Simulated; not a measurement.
# Ba2Zn2S2O2, PBE: a self-consistent calculation at fixed positions

Program: an electronic-structure code (development build), plane waves with its own PAW datasets. The cell is strained, with displaced atoms. It was generated, and needn't be a real material.

## Input

Lengths are in Å, energies in eV and positions fractional. Keys for the starting density, mixing and convergence are left out.

```yaml
crystal:
  lattice:
    - [3.998199, 0.06368, 0.025536]
    - [1.895797, -6.466785, -0.103682]
    - [-0.03943, -0.110842, -6.330963]
  atoms:
    - { symbol: Ba, position: [0.421785, 0.193116, 0.793375] }
    - { symbol: Ba, position: [0.630897, 0.768595, 0.2449] }
    - { symbol: Zn, position: [0.06754, 0.805439, 0.750808] }
    - { symbol: Zn, position: [0.926456, 0.186869, 0.219687] }
    - { symbol: S, position: [0.716808, 0.598459, 0.735708] }
    - { symbol: S, position: [0.277027, 0.373054, 0.247307] }
    - { symbol: O, position: [0.992469, 0.006751, 0.995335] }
    - { symbol: O, position: [0.955129, 0.994339, 0.498508] }
kpoints:
  mp_grid: { grid: [5, 3, 3], shift: [0.0, 0.5, 0.5] }
magnetization:
  spin_polarized: false
scf:
  occupations: { method: fermi_dirac }
  lower_state_search: "off"
hamiltonian:
  pseudopotentials: { kind: paw }
  xc: pbe
basis:
  ecutwfc: 420
```

## Result

- Free energy: -21484.6598 eV per cell, -2685.5825 eV per atom (its zero depends on the PAW datasets)
- Energy extrapolated to zero smearing: -21484.6598 eV per cell
- Valence electrons: 68
- k-points at the start of the run: 23
- Spin: not polarised

Electrons near each atom are the smooth valence density's integral over a sphere (radii in Å: Ba 1.40, Zn 1.40, S 1.32, O 0.95). The spheres may overlap, only waves up to 11 Å⁻¹ are summed, and the values aren't ionic charges.

| Atom | Electrons |
|---|---|
| Ba 1 | 7.39 |
| Ba 2 | 7.36 |
| Zn 3 | 11.53 |
| Zn 4 | 11.77 |
| S 5 | 5.36 |
| S 6 | 5.46 |
| O 7 | 5.69 |
| O 8 | 5.59 |

Long-wave Fourier components of the smooth valence density, as the integral over the cell of the density times exp(-iG·r), in electrons:

| h k l | d, Å | Re | Im |
|---|---|---|---|
| 0 1 0 | 6.493 | 15.2 | -0.15 |
| 0 0 1 | 6.328 | 3.92 | 0.05 |
| 0 1 1 | 4.613 | -11.3 | -3.18 |
| 0 1 -1 | 4.454 | 14.3 | -4.21 |
| 1 0 0 | 3.854 | 17.9 | 3.27 |
| 1 1 0 | 3.786 | 12.3 | 2.18 |
| 1 0 -1 | 3.324 | -5.42 | -0.72 |
| 1 0 1 | 3.260 | 6.80 | -1.55 |
| 1 1 -1 | 3.250 | 12.1 | -2.22 |
| 1 1 1 | 3.248 | -10.7 | -0.97 |
| 0 2 0 | 3.247 | -9.20 | -2.20 |
| 0 0 2 | 3.164 | -19.8 | -1.66 |
| 1 -1 0 | 2.984 | 14.6 | 0.47 |
| 0 2 1 | 2.931 | -5.18 | -0.96 |

This state isn't known to be the ground state.
